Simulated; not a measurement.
# LiZnP, PBE0: a self-consistent calculation at fixed positions

Program: an electronic-structure code (development build), plane waves with its own PAW datasets. The cell matches entry 1538772 of the Crystallography Open Database, at 0.979 times its volume per atom.

## Input

Lengths are in Å, energies in eV and positions fractional. Keys for the starting density, mixing and convergence are left out.

```yaml
crystal:
  lattice:
    - [0.0, 2.868827, 2.868827]
    - [2.868827, 0.0, 2.868827]
    - [2.868827, 2.868827, 0.0]
  atoms:
    - { symbol: Li, position: [0.75, 0.75, 0.75] }
    - { symbol: Zn, position: [0.25, 0.25, 0.25] }
    - { symbol: P, position: [0.0, 0.0, 0.0] }
kpoints:
  mp_grid: { grid: [3, 3, 3], shift: [0, 0, 0] }
magnetization:
  spin_polarized: false
scf:
  occupations: { method: fermi_dirac }
hamiltonian:
  pseudopotentials: { kind: paw }
  xc: pbe0
basis:
  ecutwfc: 420
```

## Result

The hybrid ran on the mesh above. Its free energy and density were then corrected to a 5×5×5 mesh, by adding the change that a PBE run showed between the two meshes.

- Free energy: -4282.0263 eV per cell, -1427.3421 eV per atom (its zero depends on the PAW datasets)
- Valence electrons: 20
- k-points at the start of the run: 4
- Spin: not polarised

Electrons near each atom are the smooth valence density's integral over a sphere (radii in Å: Li 1.40, Zn 1.40, P 1.39). The spheres may overlap, only waves up to 11 Å⁻¹ are summed, and the values aren't ionic charges.

| Atom | Electrons |
|---|---|
| Li 1 | 2.93 |
| Zn 2 | 11.32 |
| P 3 | 4.65 |

Long-wave Fourier components of the smooth valence density, as its integral over the cell times exp(-iG·r), in electrons:

| h k l | d, Å | Re | Im |
|---|---|---|---|
| 0 0 1 | 3.313 | 2.24 | -6.92 |
| 0 1 0 | 3.313 | 2.24 | -6.92 |
| 1 0 0 | 3.313 | 2.24 | -6.92 |
| 1 1 1 | 3.313 | 2.24 | 6.92 |
| 0 1 1 | 2.869 | -8.40 | 0.00 |
| 1 0 1 | 2.869 | -8.40 | 0.00 |
| 1 1 0 | 2.869 | -8.40 | 0.00 |
| 0 1 -1 | 2.029 | 8.30 | 0.00 |
| 1 0 -1 | 2.029 | 8.30 | 0.00 |
| 1 1 2 | 2.029 | 8.30 | 0.00 |
| 1 2 1 | 2.029 | 8.30 | 0.00 |
| 1 -1 0 | 2.029 | 8.30 | 0.00 |
| 2 1 1 | 2.029 | 8.30 | 0.00 |
| 0 1 2 | 1.730 | -0.09 | 4.27 |

This state isn't known to be the ground state.
